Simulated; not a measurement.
# Ir3SmB2, PBE: a self-consistent calculation at fixed positions

Program: an electronic-structure code (development build), plane waves with its own PAW datasets. The cell is a known structure type with other elements put in, then strained and with its atoms displaced. It was generated, and needn't be a real material.

## Input

Lengths are in Å, energies in eV and positions fractional. Keys for the starting density, mixing and convergence are left out.

```yaml
crystal:
  lattice:
    - [2.932514, 4.875188, 0.101888]
    - [-2.721614, 4.753424, 0.017292]
    - [0.050121, 0.040767, 3.359683]
  atoms:
    - { symbol: Ir, position: [0.525394, 0.514001, 0.55248] }
    - { symbol: Ir, position: [0.57607, 0.900146, 0.435652] }
    - { symbol: Ir, position: [0.971352, 0.506936, 0.458343] }
    - { symbol: Sm, position: [0.97069, 0.026847, 0.988561] }
    - { symbol: B, position: [0.306075, 0.388336, 0.00265] }
    - { symbol: B, position: [0.670586, 0.675723, 0.979282] }
kpoints:
  mp_grid: { grid: [4, 4, 5], shift: [0.0, 0.5, 0.5] }
magnetization:
  spin_polarized: false
scf:
  occupations: { method: fermi_dirac }
  lower_state_search: "off"
hamiltonian:
  pseudopotentials: { kind: paw }
  xc: pbe
basis:
  ecutwfc: 420
```

## Result

- Free energy: -44356.4465 eV per cell, -7392.7411 eV per atom (its zero depends on the PAW datasets)
- Energy extrapolated to zero smearing: -44356.0418 eV per cell
- Valence electrons: 73
- k-points at the start of the run: 40
- Spin: not polarised

Electrons near each atom are the smooth valence density's integral over a sphere (radii in Å: Ir 1.40, Sm 1.40, B 1.15). The spheres may overlap, only waves up to 11 Å⁻¹ are summed, and the values aren't ionic charges.

| Atom | Electrons |
|---|---|
| Ir 1 | 16.40 |
| Ir 2 | 16.81 |
| Ir 3 | 16.46 |
| Sm 4 | 13.72 |
| B 5 | 2.56 |
| B 6 | 3.67 |

Long-wave Fourier components of the smooth valence density, as its integral over the cell times exp(-iG·r), in electrons:

| h k l | d, Å | Re | Im |
|---|---|---|---|
| 1 0 0 | 4.965 | -2.01 | 13.2 |
| 1 1 0 | 4.810 | -3.61 | -6.82 |
| 0 1 0 | 4.782 | -6.85 | 8.27 |
| 0 0 1 | 3.358 | -18.3 | -2.75 |
| 2 1 0 | 2.841 | 1.63 | -0.70 |
| 1 0 1 | 2.831 | 15.8 | -7.22 |
| 1 -1 0 | 2.824 | 5.84 | 9.17 |
| 1 1 1 | 2.784 | 15.6 | 14.3 |
| 0 1 -1 | 2.765 | 15.0 | -4.06 |
| 1 2 0 | 2.739 | 3.79 | -4.54 |
| 1 0 -1 | 2.734 | 12.5 | -3.76 |
| 0 1 1 | 2.732 | 18.7 | -9.99 |
| 1 1 -1 | 2.723 | 15.2 | -4.46 |
| 2 0 0 | 2.482 | 24.9 | -3.98 |

This state isn't known to be the ground state.
